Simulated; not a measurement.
# SrAsPCu4, CAM-B3LYP: a self-consistent calculation at fixed positions

Program: an electronic-structure code (development build), plane waves with its own PAW datasets. The cell is a crystal's, with a point defect. It was generated, and needn't be a real material.

## Input

Lengths are in Å, energies in eV and positions fractional. Keys for the starting density, mixing and convergence are left out.

```yaml
crystal:
  lattice:
    - [2.125945, 3.657264, 0.070885]
    - [-2.044547, 3.610269, -0.027048]
    - [0.155018, -2.375437, 7.721657]
  atoms:
    - { symbol: Sr, position: [0.008543, 0.997312, 0.990501] }
    - { symbol: As, position: [0.285247, 0.242232, 0.750888] }
    - { symbol: P, position: [0.762983, 0.744354, 0.256268] }
    - { symbol: Cu, position: [0.073434, 0.218054, 0.424584] }
    - { symbol: Cu, position: [0.88359, 0.847485, 0.594238] }
    - { symbol: Cu, position: [0.4559, 0.425307, 0.333312] }
    - { symbol: Cu, position: [0.575951, 0.556366, 0.688862] }
kpoints:
  mp_grid: { grid: [3, 3, 2], shift: [0, 0, 0] }
magnetization:
  spin_polarized: false
scf:
  occupations: { method: fermi_dirac, width: 0.0597 }
hamiltonian:
  pseudopotentials: { kind: paw }
  xc: cam_b3lyp
total_charge: -1
basis:
  ecutwfc: 420
```

## Result

The hybrid ran on the mesh above. Its free energy and density were then corrected to a 5×5×3 mesh, by adding the change that a BLYP run showed between the two meshes.

- Free energy: -35712.0303 eV per cell, -5101.7186 eV per atom (its zero depends on the PAW datasets)
- Valence electrons: 107
- k-points at the start of the run: 10
- Spin: not polarised

Electrons near each atom are the smooth valence density's integral over a sphere (radii in Å: Sr 1.40, As 1.40, P 1.39, Cu 1.40). The spheres may overlap, only waves up to 11 Å⁻¹ are summed, and the values aren't ionic charges.

| Atom | Electrons |
|---|---|
| Sr 1 | 8.14 |
| As 2 | 14.48 |
| P 3 | 4.71 |
| Cu 4 | 18.74 |
| Cu 5 | 18.79 |
| Cu 6 | 18.79 |
| Cu 7 | 18.92 |

Long-wave Fourier components of the smooth valence density, as its integral over the cell times exp(-iG·r), in electrons:

| h k l | d, Å | Re | Im |
|---|---|---|---|
| 0 0 1 | 7.729 | -38.6 | 13.1 |
| 0 0 2 | 3.865 | -12.7 | 2.00 |
| 1 0 0 | 3.631 | -0.02 | -2.29 |
| 1 1 -1 | 3.583 | -1.60 | 6.95 |
| 0 1 0 | 3.520 | -10.7 | -12.7 |
| 1 1 0 | 3.478 | 8.12 | 1.30 |
| 0 1 -1 | 3.455 | 19.3 | 1.41 |
| 1 0 -1 | 3.435 | 2.04 | -1.41 |
| 1 0 1 | 3.155 | -10.4 | -5.25 |
| 1 1 -2 | 3.063 | -7.64 | -3.32 |
| 0 1 1 | 3.000 | -5.06 | 7.00 |
| 0 1 -2 | 2.883 | -6.72 | 10.7 |
| 1 1 1 | 2.876 | 2.48 | -7.72 |
| 1 0 -2 | 2.805 | 11.6 | 6.85 |

This state isn't known to be the ground state.
